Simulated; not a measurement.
# Fe8Br15, PBE: a self-consistent calculation at fixed positions

Program: an electronic-structure code (development build), plane waves with its own PAW datasets. The cell is a crystal's, with a point defect. It was generated, and needn't be a real material.

## Input

Lengths are in Å, energies in eV and positions fractional. Keys for the starting density, mixing and convergence are left out.

```yaml
crystal:
  lattice:
    - [7.500981, -0.043543, -0.011668]
    - [-3.7882, 6.429118, -0.052668]
    - [-0.019249, -0.111443, 12.516476]
  atoms:
    - { symbol: Fe, position: [0.005453, 0.995571, 0.999527] }
    - { symbol: Fe, position: [0.003301, 0.00914, 0.498551] }
    - { symbol: Fe, position: [0.001633, 0.499152, 0.995181] }
    - { symbol: Fe, position: [0.993621, 0.49287, 0.497601] }
    - { symbol: Fe, position: [0.503462, 0.004767, 0.99569] }
    - { symbol: Fe, position: [0.505144, 0.999253, 0.502619] }
    - { symbol: Fe, position: [0.499259, 0.488379, 0.999507] }
    - { symbol: Fe, position: [0.495689, 0.493857, 0.50163] }
    - { symbol: Br, position: [0.168499, 0.327802, 0.126214] }
    - { symbol: Br, position: [0.163968, 0.335595, 0.622611] }
    - { symbol: Br, position: [0.165315, 0.824079, 0.121946] }
    - { symbol: Br, position: [0.169841, 0.83722, 0.621302] }
    - { symbol: Br, position: [0.662441, 0.335922, 0.126505] }
    - { symbol: Br, position: [0.675381, 0.33547, 0.621707] }
    - { symbol: Br, position: [0.663008, 0.838848, 0.121537] }
    - { symbol: Br, position: [0.65813, 0.823313, 0.628799] }
    - { symbol: Br, position: [0.335706, 0.164536, 0.375614] }
    - { symbol: Br, position: [0.328988, 0.16097, 0.878593] }
    - { symbol: Br, position: [0.325966, 0.664145, 0.871978] }
    - { symbol: Br, position: [0.834019, 0.166245, 0.372154] }
    - { symbol: Br, position: [0.832891, 0.161443, 0.876285] }
    - { symbol: Br, position: [0.834305, 0.664398, 0.372356] }
    - { symbol: Br, position: [0.830642, 0.66438, 0.871255] }
kpoints:
  mp_grid: { grid: [3, 3, 2], shift: [0.5, 0.0, 0.5] }
magnetization:
  spin_polarized: false
scf:
  occupations: { method: methfessel_paxton, width: 0.0613 }
  lower_state_search: "off"
hamiltonian:
  pseudopotentials: { kind: paw }
  xc: pbe
total_charge: 2
basis:
  ecutwfc: 420
```

## Result

- Free energy: -77598.4748 eV per cell, -3373.8467 eV per atom (its zero depends on the PAW datasets)
- Energy extrapolated to zero smearing: -77598.4789 eV per cell
- Valence electrons: 231
- k-points at the start of the run: 9
- Spin: not polarised

Electrons near each atom are the smooth valence density's integral over a sphere (radii in Å: Fe 1.40, Br 1.40). The spheres may overlap, only waves up to 11 Å⁻¹ are summed, and the values aren't ionic charges.

| Atom | Electrons |
|---|---|
| Fe 1 | 15.13 |
| Fe 2 | 15.09 |
| Fe 3 | 15.11 |
| Fe 4 | 15.09 |
| Fe 5 | 15.14 |
| Fe 6 | 15.04 |
| Fe 7 | 15.11 |
| Fe 8 | 15.05 |
| Br 9 | 5.95 |
| Br 10 | 5.97 |
| Br 11 | 5.96 |
| Br 12 | 5.95 |
| Br 13 | 5.96 |
| Br 14 | 5.94 |
| Br 15 | 5.96 |
| Br 16 | 5.95 |
| Br 17 | 5.96 |
| Br 18 | 5.99 |
| Br 19 | 5.95 |
| Br 20 | 5.97 |
| Br 21 | 5.97 |
| Br 22 | 5.95 |
| Br 23 | 5.96 |

Long-wave Fourier components of the smooth valence density, as its integral over the cell times exp(-iG·r), in electrons:

| h k l | d, Å | Re | Im |
|---|---|---|---|
| 0 0 1 | 12.515 | 4.78 | 5.56 |
| 1 -1 0 | 6.506 | 2.24 | -5.77 |
| 1 0 0 | 6.440 | 2.89 | 4.66 |
| 0 1 0 | 6.406 | 2.77 | -7.81 |
| 0 0 2 | 6.257 | 117 | -3.97 |
| 1 -1 1 | 5.788 | -5.41 | -1.78 |
| 1 -1 -1 | 5.758 | 2.08 | 3.49 |
| 1 0 -1 | 5.754 | -5.32 | -1.75 |
| 0 1 -1 | 5.745 | 2.82 | 6.09 |
| 1 0 1 | 5.699 | 1.31 | -6.50 |
| 0 1 1 | 5.661 | -5.39 | 2.36 |
| 1 -1 2 | 4.524 | 4.30 | -0.23 |
| 0 1 -2 | 4.517 | -3.66 | -5.85 |
| 1 0 -2 | 4.515 | 4.16 | -5.02 |

This state isn't known to be the ground state.
